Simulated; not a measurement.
# NbAgN2, r2SCAN: a self-consistent calculation at fixed positions

Program: an electronic-structure code (development build), plane waves with its own PAW datasets. The cell is a known structure type with other elements put in, at an estimated volume. It was generated, and needn't be a real material.

## Input

Lengths are in Å, energies in eV and positions fractional. Keys for the starting density, mixing and convergence are left out.

```yaml
crystal:
  lattice:
    - [3.275429, 0.0, 0.0]
    - [-1.637714, 2.836609, 0.0]
    - [0.0, -1.891069, 6.071105]
  atoms:
    - { symbol: Nb, position: [0.5, 0.0, 0.5] }
    - { symbol: Ag, position: [0.0, 0.0, 0.0] }
    - { symbol: "N", position: [0.119, 0.238, 0.357] }
    - { symbol: "N", position: [0.881, 0.762, 0.643] }
kpoints:
  mp_grid: { grid: [6, 7, 3], shift: [0.5, 0.0, 0.0] }
magnetization:
  spin_polarized: false
scf:
  occupations: { method: fermi_dirac }
  lower_state_search: "off"
hamiltonian:
  pseudopotentials: { kind: paw }
  xc: r2scan
basis:
  ecutwfc: 500
```

## Result

- Free energy: -12938.6013 eV per cell, -3234.6503 eV per atom (its zero depends on the PAW datasets)
- Energy extrapolated to zero smearing: -12938.6011 eV per cell
- Valence electrons: 42
- k-points at the start of the run: 63
- Spin: not polarised

Electrons near each atom are the smooth valence density's integral over a sphere (radii in Å: Nb 1.40, Ag 1.40, N 1.02). The spheres may overlap, only waves up to 11 Å⁻¹ are summed, and the values aren't ionic charges.

| Atom | Electrons |
|---|---|
| Nb 1 | 11.73 |
| Ag 2 | 18.04 |
| N 3 | 5.05 |
| N 4 | 5.05 |

Long-wave Fourier components of the smooth valence density, as its integral over the cell times exp(-iG·r), in electrons:

| h k l | d, Å | Re | Im |
|---|---|---|---|
| 0 0 1 | 6.071 | 0.54 | 0.00 |
| 0 0 2 | 3.036 | 18.0 | 0.00 |
| 1 0 0 | 2.803 | 10.7 | 0.00 |
| 1 -1 0 | 2.803 | 10.7 | 0.00 |
| 0 1 -1 | 2.803 | 10.7 | 0.00 |
| 1 0 -1 | 2.708 | 18.0 | 0.00 |
| 0 1 0 | 2.708 | 18.0 | 0.00 |
| 1 -1 1 | 2.708 | 18.0 | 0.00 |
| 1 0 1 | 2.408 | 10.0 | 0.00 |
| 1 -1 -1 | 2.408 | 10.0 | 0.00 |
| 0 1 -2 | 2.408 | 10.0 | 0.00 |
| 0 1 1 | 2.238 | 0.97 | 0.00 |
| 1 0 -2 | 2.238 | 0.97 | 0.00 |
| 1 -1 2 | 2.238 | 0.97 | 0.00 |

This state isn't known to be the ground state.
